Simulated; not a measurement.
# Ni3P2O8, a composed functional: a self-consistent calculation at fixed positions

Program: an electronic-structure code (development build), plane waves with its own PAW datasets. The cell is a known structure type with other elements put in, at an estimated volume. It was generated, and needn't be a real material.

## Input

Lengths are in Å, energies in eV and positions fractional. Keys for the starting density, mixing and convergence are left out.

```yaml
crystal:
  lattice:
    - [4.732779, 0.0, 0.0]
    - [1.885736, 4.798833, 0.0]
    - [0.315936, 1.838802, 5.733798]
  atoms:
    - { symbol: Ni, position: [0.0, 0.0, 0.0] }
    - { symbol: Ni, position: [0.29117, 0.24661, 0.30896] }
    - { symbol: Ni, position: [0.70883, 0.75339, 0.69104] }
    - { symbol: P, position: [0.34286, 0.35759, 0.74501] }
    - { symbol: P, position: [0.65714, 0.64241, 0.25499] }
    - { symbol: O, position: [0.8464, 0.3443, 0.3389] }
    - { symbol: O, position: [0.1536, 0.6557, 0.6611] }
    - { symbol: O, position: [0.3324, 0.6515, 0.1695] }
    - { symbol: O, position: [0.6676, 0.3485, 0.8305] }
    - { symbol: O, position: [0.2303, 0.2274, 0.0049] }
    - { symbol: O, position: [0.7697, 0.7726, 0.9951] }
    - { symbol: O, position: [0.3786, 0.1498, 0.6334] }
    - { symbol: O, position: [0.6214, 0.8502, 0.3666] }
kpoints:
  mp_grid: { grid: [4, 4, 3], shift: [0.5, 0.5, 0.5] }
magnetization:
  spin_polarized: false
scf:
  occupations: { method: gaussian, width: 0.0879 }
  lower_state_search: "off"
hamiltonian:
  pseudopotentials: { kind: paw }
  xc:
    exchange: { pbe: { weight: 1.0, kappa: 0.697, mu: 0.1885 } }
    correlation: lyp
basis:
  ecutwfc: 420
```

## Result

- Free energy: -23498.2642 eV per cell, -1807.5588 eV per atom (its zero depends on the PAW datasets)
- Energy extrapolated to zero smearing: -23498.2372 eV per cell
- Valence electrons: 112
- k-points at the start of the run: 24
- Spin: not polarised

Electrons near each atom are the smooth valence density's integral over a sphere (radii in Å: Ni 1.38, P 1.39, O 0.95). The spheres may overlap, only waves up to 11 Å⁻¹ are summed, and the values aren't ionic charges.

| Atom | Electrons |
|---|---|
| Ni 1 | 18.19 |
| Ni 2 | 18.03 |
| Ni 3 | 18.03 |
| P 4 | 10.50 |
| P 5 | 10.50 |
| O 6 | 6.03 |
| O 7 | 6.03 |
| O 8 | 5.83 |
| O 9 | 5.83 |
| O 10 | 5.87 |
| O 11 | 5.87 |
| O 12 | 6.12 |
| O 13 | 6.12 |

Long-wave Fourier components of the smooth valence density, as its integral over the cell times exp(-iG·r), in electrons:

| h k l | d, Å | Re | Im |
|---|---|---|---|
| 0 0 1 | 5.734 | 7.52 | 0.00 |
| 0 1 0 | 4.570 | 8.23 | 0.00 |
| 1 0 0 | 4.395 | -0.94 | 0.00 |
| 0 1 1 | 4.264 | -5.68 | 0.00 |
| 1 1 0 | 3.983 | -21.5 | 0.00 |
| 1 1 1 | 3.642 | 18.6 | 0.00 |
| 1 0 -1 | 3.605 | 36.2 | 0.00 |
| 1 0 1 | 3.382 | -0.84 | 0.00 |
| 0 1 -1 | 3.137 | 29.2 | 0.00 |
| 1 1 -1 | 2.994 | 27.4 | 0.00 |
| 0 0 2 | 2.867 | -9.83 | 0.00 |
| 0 1 2 | 2.852 | 42.5 | 0.00 |
| 1 -1 0 | 2.709 | 37.4 | 0.00 |
| 1 -1 -1 | 2.691 | 8.07 | 0.00 |

This state isn't known to be the ground state.
